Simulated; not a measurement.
# Pd3Tl2AsDy3, PBE: a self-consistent calculation at fixed positions

Program: an electronic-structure code (development build), plane waves with its own PAW datasets. The cell is a crystal's, with a point defect. It was generated, and needn't be a real material.

## Input

Lengths are in Å, energies in eV and positions fractional. Keys for the starting density, mixing and convergence are left out.

```yaml
crystal:
  lattice:
    - [7.662956, 0.001593, -0.013754]
    - [-3.830098, 6.616712, 0.00418]
    - [-0.006645, -0.001505, 3.690606]
  atoms:
    - { symbol: Pd, position: [0.014406, 0.013653, 0.491096] }
    - { symbol: Pd, position: [0.342636, 0.671009, 0.009298] }
    - { symbol: Pd, position: [0.663907, 0.318419, 0.032127] }
    - { symbol: Tl, position: [0.243374, 0.002181, 0.022587] }
    - { symbol: As, position: [0.751603, 0.748929, 0.998452] }
    - { symbol: Tl, position: [0.991185, 0.242146, 0.017378] }
    - { symbol: Dy, position: [0.586092, 0.000665, 0.512036] }
    - { symbol: Dy, position: [0.407515, 0.411391, 0.475038] }
    - { symbol: Dy, position: [0.006741, 0.566299, 0.481446] }
kpoints:
  mp_grid: { grid: [3, 3, 5], shift: [0.0, 0.0, 0.0] }
magnetization:
  spin_polarized: false
scf:
  occupations: { method: fermi_dirac }
  lower_state_search: "off"
hamiltonian:
  pseudopotentials: { kind: paw }
  xc: pbe
basis:
  ecutwfc: 420
```

## Result

- Free energy: -80473.6106 eV per cell, -8941.5123 eV per atom (its zero depends on the PAW datasets)
- Energy extrapolated to zero smearing: -80472.4323 eV per cell
- Valence electrons: 155
- k-points at the start of the run: 23
- Spin: not polarised

Electrons near each atom are the smooth valence density's integral over a sphere (radii in Å: Pd 1.40, Tl 1.40, As 1.40, Dy 1.40). The spheres may overlap, only waves up to 11 Å⁻¹ are summed, and the values aren't ionic charges.

| Atom | Electrons |
|---|---|
| Pd 1 | 17.61 |
| Pd 2 | 17.37 |
| Pd 3 | 17.38 |
| Tl 4 | 11.55 |
| As 5 | 13.94 |
| Tl 6 | 11.59 |
| Dy 7 | 17.96 |
| Dy 8 | 17.95 |
| Dy 9 | 17.95 |

Long-wave Fourier components of the smooth valence density, as its integral over the cell times exp(-iG·r), in electrons:

| h k l | d, Å | Re | Im |
|---|---|---|---|
| 1 0 0 | 6.633 | -1.69 | 0.55 |
| 1 -1 0 | 6.630 | -0.54 | 3.67 |
| 0 1 0 | 6.617 | -0.23 | -1.91 |
| 2 -1 0 | 3.832 | 13.1 | -10.1 |
| 1 1 0 | 3.824 | 10.7 | 8.23 |
| 1 -2 0 | 3.823 | 17.5 | 4.27 |
| 0 0 1 | 3.691 | -1.80 | -9.10 |
| 2 0 0 | 3.316 | 15.9 | -2.12 |
| 2 -2 0 | 3.315 | 26.5 | -2.23 |
| 0 2 0 | 3.309 | 15.2 | -2.28 |
| 1 0 -1 | 3.230 | -6.94 | 6.25 |
| 1 -1 -1 | 3.228 | -0.91 | -1.08 |
| 0 1 -1 | 3.224 | -2.47 | 1.82 |
| 0 1 1 | 3.222 | -8.63 | 9.39 |

This state isn't known to be the ground state.
